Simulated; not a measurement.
# La4CuLiO8, a composed functional: a self-consistent calculation at fixed positions

Program: an electronic-structure code (development build), plane waves with its own PAW datasets. The cell is strained, with displaced atoms. It was generated, and needn't be a real material.

## Input

Lengths are in Å, energies in eV and positions fractional. Keys for the starting density, mixing and convergence are left out.

```yaml
crystal:
  lattice:
    - [-5.30336, 0.08209, 0.020851]
    - [0.082079, -5.311672, 0.04807]
    - [-0.067152, 2.595627, 6.596042]
  atoms:
    - { symbol: La, position: [0.999296, 0.365279, 0.732986] }
    - { symbol: La, position: [0.010791, 0.643271, 0.274968] }
    - { symbol: La, position: [0.501734, 0.85615, 0.725707] }
    - { symbol: La, position: [0.496025, 0.140421, 0.273293] }
    - { symbol: Cu, position: [0.998014, 0.992802, 0.988385] }
    - { symbol: Li, position: [0.497981, 0.509928, 0.004192] }
    - { symbol: O, position: [0.750833, 0.762632, 0.994072] }
    - { symbol: O, position: [0.241302, 0.222144, 0.008268] }
    - { symbol: O, position: [0.752512, 0.231634, 0.005825] }
    - { symbol: O, position: [0.241387, 0.770661, 0.986619] }
    - { symbol: O, position: [0.996254, 0.186746, 0.367021] }
    - { symbol: O, position: [0.993763, 0.821934, 0.644507] }
    - { symbol: O, position: [0.505872, 0.685444, 0.367122] }
    - { symbol: O, position: [0.505462, 0.316958, 0.643756] }
kpoints:
  mp_grid: { grid: [4, 4, 3], shift: [0.5, 0.0, 0.5] }
magnetization:
  spin_polarized: false
scf:
  occupations: { method: gaussian, width: 0.1093 }
  lower_state_search: "off"
hamiltonian:
  pseudopotentials: { kind: paw }
  xc: { exchange: slater, correlation: lda }
basis:
  ecutwfc: 420
```

## Result

- Free energy: -35523.1002 eV per cell, -2537.3643 eV per atom (its zero depends on the PAW datasets)
- Energy extrapolated to zero smearing: -35523.1002 eV per cell
- Valence electrons: 114
- k-points at the start of the run: 24
- Spin: not polarised

Electrons near each atom are the smooth valence density's integral over a sphere (radii in Å: La 1.40, Cu 1.40, Li 1.40, O 0.95). The spheres may overlap, only waves up to 11 Å⁻¹ are summed, and the values aren't ionic charges.

| Atom | Electrons |
|---|---|
| La 1 | 8.21 |
| La 2 | 8.16 |
| La 3 | 8.24 |
| La 4 | 8.20 |
| Cu 5 | 20.73 |
| Li 6 | 3.73 |
| O 7 | 5.71 |
| O 8 | 5.73 |
| O 9 | 5.68 |
| O 10 | 5.72 |
| O 11 | 5.57 |
| O 12 | 5.58 |
| O 13 | 5.58 |
| O 14 | 5.57 |

Long-wave Fourier components of the smooth valence density, as the integral over the cell of the density times exp(-iG·r), in electrons:

| h k l | d, Å | Re | Im |
|---|---|---|---|
| 0 0 1 | 6.619 | 23.5 | 2.02 |
| 1 0 0 | 5.301 | 15.3 | 0.40 |
| 0 1 0 | 4.959 | 17.1 | 1.19 |
| 0 1 -1 | 4.897 | 18.2 | -0.31 |
| 1 0 1 | 4.155 | 14.2 | 1.12 |
| 1 0 -1 | 4.121 | 15.3 | -1.45 |
| 1 -1 0 | 3.669 | 12.2 | -0.63 |
| 1 -1 1 | 3.655 | 12.1 | -0.05 |
| 1 1 0 | 3.576 | 12.4 | 0.28 |
| 1 1 -1 | 3.542 | 12.2 | -0.89 |
| 0 1 1 | 3.425 | 14.1 | 1.66 |
| 0 1 -2 | 3.363 | 17.2 | -1.17 |
| 0 0 2 | 3.309 | 14.5 | 2.99 |
| 1 -1 -1 | 2.894 | 11.8 | -2.23 |

This state isn't known to be the ground state.
